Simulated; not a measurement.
# H4B4Nd2, a composed functional: a self-consistent calculation at fixed positions

Program: an electronic-structure code (development build), plane waves with its own PAW datasets. The cell is a known structure type with other elements put in, then strained and with its atoms displaced. It was generated, and needn't be a real material.

## Input

Lengths are in Å, energies in eV and positions fractional. Keys for the starting density, mixing and convergence are left out.

```yaml
crystal:
  lattice:
    - [5.376703, 0.089962, 0.074712]
    - [0.089962, 5.432192, 0.117339]
    - [0.052281, 0.082109, 3.937571]
  atoms:
    - { symbol: H, position: [0.203149, 0.69013, 0.49327] }
    - { symbol: H, position: [0.357017, 0.144284, 0.486694] }
    - { symbol: H, position: [0.826958, 0.335351, 0.559598] }
    - { symbol: H, position: [0.645292, 0.838563, 0.479082] }
    - { symbol: B, position: [0.372193, 0.839216, 0.552286] }
    - { symbol: B, position: [0.134823, 0.418748, 0.476774] }
    - { symbol: B, position: [0.65556, 0.129006, 0.518603] }
    - { symbol: B, position: [0.841116, 0.632115, 0.544255] }
    - { symbol: Nd, position: [0.006644, 0.98798, 0.027697] }
    - { symbol: Nd, position: [0.479131, 0.49877, 0.011747] }
kpoints:
  mp_grid: { grid: [4, 4, 5], shift: [0.5, 0.0, 0.5] }
magnetization:
  spin_polarized: false
scf:
  occupations: { method: fermi_dirac }
  lower_state_search: "off"
hamiltonian:
  pseudopotentials: { kind: paw }
  xc: { exchange: rpw86, correlation: pbe }
basis:
  ecutwfc: 420
```

## Result

- Free energy: -15470.1589 eV per cell, -1547.0159 eV per atom (its zero depends on the PAW datasets)
- Energy extrapolated to zero smearing: -15469.6848 eV per cell
- Valence electrons: 44
- k-points at the start of the run: 40
- Spin: not polarised

Electrons near each atom are the smooth valence density's integral over a sphere (radii in Å: H 0.66, B 1.15, Nd 1.40). The spheres may overlap, only waves up to 11 Å⁻¹ are summed, and the values aren't ionic charges.

| Atom | Electrons |
|---|---|
| H 1 | 0.76 |
| H 2 | 0.61 |
| H 3 | 0.65 |
| H 4 | 0.69 |
| B 5 | 2.89 |
| B 6 | 2.62 |
| B 7 | 2.64 |
| B 8 | 2.65 |
| Nd 9 | 11.50 |
| Nd 10 | 11.58 |

Long-wave Fourier components of the smooth valence density, as its integral over the cell times exp(-iG·r), in electrons:

| h k l | d, Å | Re | Im |
|---|---|---|---|
| 0 1 0 | 5.426 | -0.60 | 1.77 |
| 1 0 0 | 5.373 | -0.47 | -1.41 |
| 0 0 1 | 3.934 | 6.66 | -0.93 |
| 1 1 0 | 3.881 | 13.8 | 1.60 |
| 1 -1 0 | 3.758 | 11.9 | 0.79 |
| 0 1 1 | 3.250 | -0.30 | -0.71 |
| 1 0 1 | 3.214 | -0.33 | -2.34 |
| 1 0 -1 | 3.135 | 1.00 | -0.47 |
| 0 1 -1 | 3.124 | 0.62 | 0.47 |
| 1 1 1 | 2.833 | 14.8 | -0.35 |
| 1 -1 -1 | 2.732 | 13.8 | 1.64 |
| 0 2 0 | 2.713 | 10.2 | 0.77 |
| 1 -1 1 | 2.703 | 14.3 | -2.40 |
| 1 1 -1 | 2.698 | 12.3 | 2.03 |

This state isn't known to be the ground state.
